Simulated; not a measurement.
# Lu4Cd4B8, LDA: a self-consistent calculation at fixed positions

Program: an electronic-structure code (development build), plane waves with its own PAW datasets. The cell is a known structure type with other elements put in, at an estimated volume. It was generated, and needn't be a real material.

## Input

Lengths are in Å, energies in eV and positions fractional. Keys for the starting density, mixing and convergence are left out.

```yaml
crystal:
  lattice:
    - [6.187631, 0.0, 0.0]
    - [0.0, 5.569826, 0.0]
    - [0.0, 0.0, 6.693591]
  atoms:
    - { symbol: Lu, position: [0.0105, 0.25, 0.1648] }
    - { symbol: Lu, position: [0.4895, 0.75, 0.6648] }
    - { symbol: Lu, position: [0.5105, 0.25, 0.3352] }
    - { symbol: Lu, position: [0.9895, 0.75, 0.8352] }
    - { symbol: Cd, position: [0.1816, 0.25, 0.6824] }
    - { symbol: Cd, position: [0.3184, 0.75, 0.1824] }
    - { symbol: Cd, position: [0.6816, 0.25, 0.8176] }
    - { symbol: Cd, position: [0.8184, 0.75, 0.3176] }
    - { symbol: B, position: [0.358, 0.084, 0.964] }
    - { symbol: B, position: [0.142, 0.916, 0.464] }
    - { symbol: B, position: [0.858, 0.416, 0.536] }
    - { symbol: B, position: [0.642, 0.584, 0.036] }
    - { symbol: B, position: [0.642, 0.916, 0.036] }
    - { symbol: B, position: [0.858, 0.084, 0.536] }
    - { symbol: B, position: [0.142, 0.584, 0.464] }
    - { symbol: B, position: [0.358, 0.416, 0.964] }
kpoints:
  mp_grid: { grid: [3, 3, 3], shift: [0.5, 0.0, 0.5] }
magnetization:
  spin_polarized: false
scf:
  occupations: { method: methfessel_paxton, width: 0.0549 }
  lower_state_search: "off"
hamiltonian:
  pseudopotentials: { kind: paw }
  xc: lda
basis:
  ecutwfc: 420
```

## Result

- Free energy: -91639.1729 eV per cell, -5727.4483 eV per atom (its zero depends on the PAW datasets)
- Energy extrapolated to zero smearing: -91639.1730 eV per cell
- Valence electrons: 204
- k-points at the start of the run: 8
- Spin: not polarised

Electrons near each atom are the smooth valence density's integral over a sphere (radii in Å: Lu 1.40, Cd 1.40, B 1.15). The spheres may overlap, only waves up to 11 Å⁻¹ are summed, and the values aren't ionic charges.

| Atom | Electrons |
|---|---|
| Lu 1 | 22.93 |
| Lu 2 | 22.93 |
| Lu 3 | 22.93 |
| Lu 4 | 22.93 |
| Cd 5 | 19.12 |
| Cd 6 | 19.12 |
| Cd 7 | 19.12 |
| Cd 8 | 19.12 |
| B 9 | 2.79 |
| B 10 | 2.79 |
| B 11 | 2.79 |
| B 12 | 2.79 |
| B 13 | 2.79 |
| B 14 | 2.79 |
| B 15 | 2.79 |
| B 16 | 2.79 |

Long-wave Fourier components of the smooth valence density, as its integral over the cell times exp(-iG·r), in electrons:

| h k l | d, Å | Re | Im |
|---|---|---|---|
| 1 0 1 | 4.544 | 20.3 | 0.00 |
| 1 0 -1 | 4.544 | 20.3 | 0.00 |
| 0 1 1 | 4.281 | -9.05 | 0.00 |
| 0 1 -1 | 4.281 | 9.05 | 0.00 |
| 1 1 1 | 3.521 | 14.4 | 0.00 |
| 1 1 -1 | 3.521 | 14.4 | 0.00 |
| 1 -1 1 | 3.521 | -14.4 | 0.00 |
| 1 -1 -1 | 3.521 | -14.4 | 0.00 |
| 0 0 2 | 3.347 | -61.2 | 0.00 |
| 2 0 0 | 3.094 | 30.7 | 0.00 |
| 1 0 2 | 2.944 | -36.5 | 0.00 |
| 1 0 -2 | 2.944 | 36.5 | 0.00 |
| 2 0 1 | 2.808 | 25.8 | 0.00 |
| 2 0 -1 | 2.808 | -25.8 | 0.00 |

This state isn't known to be the ground state.
